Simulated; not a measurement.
# ZnSb2Sc4, r2SCAN: a self-consistent calculation at fixed positions

Program: an electronic-structure code (development build), plane waves with its own PAW datasets. The cell is a known structure type with other elements put in, then strained and with its atoms displaced. It was generated, and needn't be a real material.

## Input

Lengths are in Å, energies in eV and positions fractional. Keys for the starting density, mixing and convergence are left out.

```yaml
crystal:
  lattice:
    - [5.311816, -0.027443, 0.064361]
    - [-2.679674, 4.540365, 0.022818]
    - [0.114707, -2.920208, 8.059096]
  atoms:
    - { symbol: Zn, position: [0.092346, 0.09485, 0.006248] }
    - { symbol: Sb, position: [0.053307, 0.141283, 0.247663] }
    - { symbol: Sb, position: [0.974038, 0.831539, 0.76624] }
    - { symbol: Sc, position: [0.397793, 0.797479, 0.19592] }
    - { symbol: Sc, position: [0.632524, 0.223236, 0.832103] }
    - { symbol: Sc, position: [0.260731, 0.407007, 0.644911] }
    - { symbol: Sc, position: [0.780297, 0.506766, 0.358618] }
kpoints:
  mp_grid: { grid: [4, 4, 3], shift: [0.0, 0.0, 0.5] }
magnetization:
  spin_polarized: false
scf:
  occupations: { method: gaussian, width: 0.0303 }
  lower_state_search: "off"
hamiltonian:
  pseudopotentials: { kind: paw }
  xc: r2scan
basis:
  ecutwfc: 500
```

## Result

- Free energy: -24882.4222 eV per cell, -3554.6317 eV per atom (its zero depends on the PAW datasets)
- Energy extrapolated to zero smearing: -24882.4195 eV per cell
- Valence electrons: 86
- k-points at the start of the run: 26
- Spin: not polarised

Electrons near each atom are the smooth valence density's integral over a sphere (radii in Å: Zn 1.40, Sb 1.40, Sc 1.40). The spheres may overlap, only waves up to 11 Å⁻¹ are summed, and the values aren't ionic charges.

| Atom | Electrons |
|---|---|
| Zn 1 | 12.49 |
| Sb 2 | 13.60 |
| Sb 3 | 13.59 |
| Sc 4 | 9.36 |
| Sc 5 | 9.34 |
| Sc 6 | 9.30 |
| Sc 7 | 9.35 |

Long-wave Fourier components of the smooth valence density, as its integral over the cell times exp(-iG·r), in electrons:

| h k l | d, Å | Re | Im |
|---|---|---|---|
| 0 0 1 | 8.092 | 8.74 | -1.11 |
| 1 -1 0 | 4.514 | 17.3 | -4.04 |
| 1 0 0 | 4.508 | 19.6 | -6.42 |
| 0 1 -1 | 4.429 | 20.6 | -1.42 |
| 1 -1 1 | 4.316 | 15.0 | 2.01 |
| 0 1 0 | 4.275 | 9.94 | -8.92 |
| 1 0 -1 | 4.222 | 7.16 | -3.88 |
| 0 0 2 | 4.046 | -25.5 | 3.00 |
| 1 0 1 | 3.705 | 1.35 | -4.06 |
| 1 -1 -1 | 3.651 | -7.59 | -1.98 |
| 0 1 -2 | 3.586 | -6.77 | -5.43 |
| 1 -1 2 | 3.355 | 20.4 | -4.86 |
| 0 1 1 | 3.352 | 15.8 | -5.12 |
| 1 0 -2 | 3.269 | 15.8 | -4.61 |

This state isn't known to be the ground state.
